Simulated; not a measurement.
# Li2O3Pr, r2SCANh: a self-consistent calculation at fixed positions

Program: an electronic-structure code (development build), plane waves with its own PAW datasets. The cell is strained, with displaced atoms. It was generated, and needn't be a real material.

## Input

Lengths are in Å, energies in eV and positions fractional. Keys for the starting density, mixing and convergence are left out.

```yaml
crystal:
  lattice:
    - [0.009475, 4.302097, -0.013878]
    - [4.781041, -2.140863, 0.067416]
    - [-0.044148, 0.01089, -3.565406]
  atoms:
    - { symbol: Li, position: [0.670671, 0.31726, 0.511844] }
    - { symbol: Li, position: [0.364416, 0.680491, 0.469082] }
    - { symbol: O, position: [0.499334, 0.013197, 0.954072] }
    - { symbol: O, position: [0.865985, 0.746665, 0.507659] }
    - { symbol: O, position: [0.154803, 0.264495, 0.487864] }
    - { symbol: Pr, position: [0.953098, 0.978204, 0.995062] }
kpoints:
  mp_grid: { grid: [3, 2, 3], shift: [0, 0, 0] }
magnetization:
  spin_polarized: false
scf:
  occupations: { method: fermi_dirac }
hamiltonian:
  pseudopotentials: { kind: paw }
  xc: r2scanh
basis:
  ecutwfc: 500
```

## Result

The hybrid ran on the mesh above. Its free energy and density were then corrected to a 5×4×5 mesh, by adding the change that an r2SCAN run showed between the two meshes.

- Free energy: -9069.7231 eV per cell, -1511.6205 eV per atom (its zero depends on the PAW datasets)
- Valence electrons: 37
- k-points at the start of the run: 10
- Spin: not polarised

Electrons near each atom are the smooth valence density's integral over a sphere (radii in Å: Li 1.40, O 0.95, Pr 1.40). The spheres may overlap, only waves up to 11 Å⁻¹ are summed, and the values aren't ionic charges.

| Atom | Electrons |
|---|---|
| Li 1 | 3.02 |
| Li 2 | 3.07 |
| O 3 | 5.76 |
| O 4 | 5.82 |
| O 5 | 5.71 |
| Pr 6 | 10.94 |

Long-wave Fourier components of the smooth valence density, as its integral over the cell times exp(-iG·r), in electrons:

| h k l | d, Å | Re | Im |
|---|---|---|---|
| 0 1 0 | 4.785 | 11.8 | 0.69 |
| 1 0 0 | 3.930 | 6.06 | 2.01 |
| 1 -1 0 | 3.917 | 8.03 | 0.78 |
| 0 0 1 | 3.564 | -2.49 | 1.28 |
| 0 1 -1 | 2.893 | 11.6 | -1.15 |
| 0 1 1 | 2.825 | 11.2 | 1.88 |
| 1 -1 1 | 2.658 | -3.22 | -0.70 |
| 1 0 -1 | 2.646 | -2.02 | 2.35 |
| 1 0 1 | 2.635 | -3.66 | 0.44 |
| 1 -1 -1 | 2.616 | -4.87 | 1.48 |
| 1 1 0 | 2.568 | -3.48 | 2.50 |
| 1 -2 0 | 2.557 | -2.05 | -1.06 |
| 0 2 0 | 2.392 | -2.37 | 0.93 |
| 2 -1 0 | 2.151 | 15.5 | 0.26 |

This state isn't known to be the ground state.
